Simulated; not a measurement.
# HoS2La, r2SCAN: a self-consistent calculation at fixed positions

Program: an electronic-structure code (development build), plane waves with its own PAW datasets. The cell is a known structure type with other elements put in, at an estimated volume. It was generated, and needn't be a real material.

## Input

Lengths are in Å, energies in eV and positions fractional. Keys for the starting density, mixing and convergence are left out.

```yaml
crystal:
  lattice:
    - [2.078197, 3.599543, 0.0]
    - [-2.078197, 3.599543, 0.0]
    - [0.0, -2.399692, 6.950137]
  atoms:
    - { symbol: Ho, position: [0.0, 0.0, 0.0] }
    - { symbol: S, position: [0.25749, 0.25749, 0.77247] }
    - { symbol: S, position: [0.74251, 0.74251, 0.22753] }
    - { symbol: La, position: [0.5, 0.5, 0.5] }
kpoints:
  mp_grid: { grid: [5, 5, 3], shift: [0.0, 0.0, 0.0] }
magnetization:
  spin_polarized: false
scf:
  occupations: { method: gaussian, width: 0.2184 }
  lower_state_search: standard
hamiltonian:
  pseudopotentials: { kind: paw }
  xc: r2scan
basis:
  ecutwfc: 500
```

## Result

- Free energy: -19413.8113 eV per cell, -4853.4528 eV per atom (its zero depends on the PAW datasets)
- Energy extrapolated to zero smearing: -19413.6392 eV per cell
- Valence electrons: 44
- k-points at the start of the run: 24
- Spin: not polarised

Electrons near each atom are the smooth valence density's integral over a sphere (radii in Å: Ho 1.40, S 1.32, La 1.40). The spheres may overlap, only waves up to 11 Å⁻¹ are summed, and the values aren't ionic charges.

| Atom | Electrons |
|---|---|
| Ho 1 | 18.89 |
| S 2 | 5.40 |
| S 3 | 5.40 |
| La 4 | 8.15 |

Long-wave Fourier components of the smooth valence density, as its integral over the cell times exp(-iG·r), in electrons:

| h k l | d, Å | Re | Im |
|---|---|---|---|
| 0 0 1 | 6.950 | 11.6 | 0.00 |
| 0 1 0 | 3.547 | 9.62 | 0.00 |
| 1 1 -1 | 3.547 | 9.62 | 0.00 |
| 1 0 0 | 3.547 | 9.62 | 0.00 |
| 0 0 2 | 3.475 | 13.4 | 0.00 |
| 0 1 -1 | 3.402 | 13.0 | 0.00 |
| 1 1 0 | 3.402 | 13.0 | 0.00 |
| 1 0 -1 | 3.402 | 13.0 | 0.00 |
| 1 1 -2 | 2.962 | 22.5 | 0.00 |
| 0 1 1 | 2.962 | 22.5 | 0.00 |
| 1 0 1 | 2.962 | 22.5 | 0.00 |
| 0 1 -2 | 2.725 | 8.34 | 0.00 |
| 1 0 -2 | 2.725 | 8.34 | 0.00 |
| 1 1 1 | 2.725 | 8.34 | 0.00 |

This state isn't known to be the ground state.
